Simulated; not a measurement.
# Ni5Y, revPBE +U with spin-orbit coupling: a self-consistent calculation at fixed positions

Program: an electronic-structure code (development build), plane waves with its own PAW datasets. The cell matches entry 1537724 of the Crystallography Open Database, at 1.021 times its volume per atom.

## Input

Lengths are in Å, energies in eV and positions fractional. Keys for the starting density, mixing and convergence are left out.

```yaml
crystal:
  lattice:
    - [4.90027395, 0.0, 0.0]
    - [-2.45013697, 4.24376611, 0.0]
    - [0.0, 0.0, 4.00016199]
  atoms:
    - { symbol: Ni, position: [0.3333, 0.6667, 0.0], spin: 2, spin_axis: [1.0, 0.0, 0.0] }
    - { symbol: Ni, position: [0.6666, 0.3333, 0.0], spin: 2, spin_axis: [1.0, 0.0, 0.0] }
    - { symbol: Ni, position: [0.5, 0.0, 0.5], spin: 2, spin_axis: [1.0, 0.0, 0.0] }
    - { symbol: Ni, position: [0.5, 0.5, 0.5], spin: 2, spin_axis: [1.0, 0.0, 0.0] }
    - { symbol: Ni, position: [0.0, 0.5, 0.5], spin: 2, spin_axis: [1.0, 0.0, 0.0] }
    - { symbol: "Y", position: [0.0, 0.0, 0.0] }
kpoints:
  mp_grid: { grid: [4, 4, 5], shift: [0.0, 0.0, 0.0] }
magnetization:
  noncollinear: true
  spin_orbit: true
scf:
  occupations: { method: fermi_dirac }
hamiltonian:
  pseudopotentials: { kind: paw_fr }
  xc: revpbe
  hubbard:
    projectors: all-electron-ortho-atomic
    sites: [{ species: Ni, l: d, u_eff: 4.36 }]
basis:
  ecutwfc: 420
```

## Result

- Free energy: -33064.4917 eV per cell, -5510.7486 eV per atom (its zero depends on the PAW datasets)
- Energy extrapolated to zero smearing: -33064.4641 eV per cell
- Valence electrons: 101
- k-points at the start of the run: 27
- Spin: spinor wavefunctions
- Total spin moment of the cell: about (1.9, 0.0, 0.0) μB

Electrons near each atom are the smooth valence density's integral over a sphere (radii in Å: Ni 1.38, Y 1.40). The spheres may overlap, only waves up to 11 Å⁻¹ are summed, and the values aren't ionic charges. The spin moments are the program's own, under a smooth weight round each atom that overlaps its neighbours', so an atom can show some of a neighbour's spin and they needn't add up to the total.

| Atom | Electrons | Spin moment (x, y, z), μB |
|---|---|---|
| Ni 1 | 17.99 | 0.12, 0.00, 0.00 |
| Ni 2 | 17.99 | 0.12, 0.00, 0.00 |
| Ni 3 | 17.83 | 0.64, 0.00, 0.00 |
| Ni 4 | 17.88 | 0.63, 0.01, 0.00 |
| Ni 5 | 17.88 | 0.63, -0.01, 0.00 |
| Y 6 | 8.86 | -0.06, 0.00, 0.00 |

Eigenvalues of the Hubbard occupation matrices (spin and orbital together):

- Ni 1 3d: 0.84 0.88 0.90 0.91 0.92 0.92 0.93 0.93 0.93 0.94
- Ni 2 3d: 0.84 0.88 0.90 0.91 0.92 0.92 0.93 0.93 0.93 0.94
- Ni 3 3d: 0.14 0.93 0.94 0.95 0.96 0.96 0.96 0.96 0.97 0.98
- Ni 4 3d: 0.34 0.92 0.94 0.94 0.95 0.95 0.95 0.96 0.96 0.97
- Ni 5 3d: 0.34 0.92 0.94 0.94 0.95 0.95 0.95 0.96 0.96 0.97

Long-wave Fourier components of the smooth valence density, as its integral over the cell times exp(-iG·r), in electrons:

| h k l | d, Å | Re | Im |
|---|---|---|---|
| 0 1 0 | 4.244 | -23.9 | 0.00 |
| 1 -1 0 | 4.244 | -23.9 | 0.00 |
| 1 0 0 | 4.244 | -23.9 | 0.00 |
| 0 0 1 | 4.000 | -8.15 | 0.00 |
| 0 1 1 | 2.911 | 5.01 | 0.00 |
| 0 1 -1 | 2.911 | 5.01 | 0.00 |
| 1 0 1 | 2.911 | 4.94 | 0.00 |
| 1 0 -1 | 2.911 | 4.94 | 0.00 |
| 1 -1 1 | 2.911 | 4.94 | 0.00 |
| 1 -1 -1 | 2.911 | 4.94 | 0.00 |
| 1 -2 0 | 2.450 | 16.2 | 0.01 |
| 1 1 0 | 2.450 | 16.2 | 0.01 |
| 2 -1 0 | 2.450 | 16.1 | 0.02 |
| 0 2 0 | 2.122 | 25.0 | 0.00 |

This state isn't known to be the ground state.
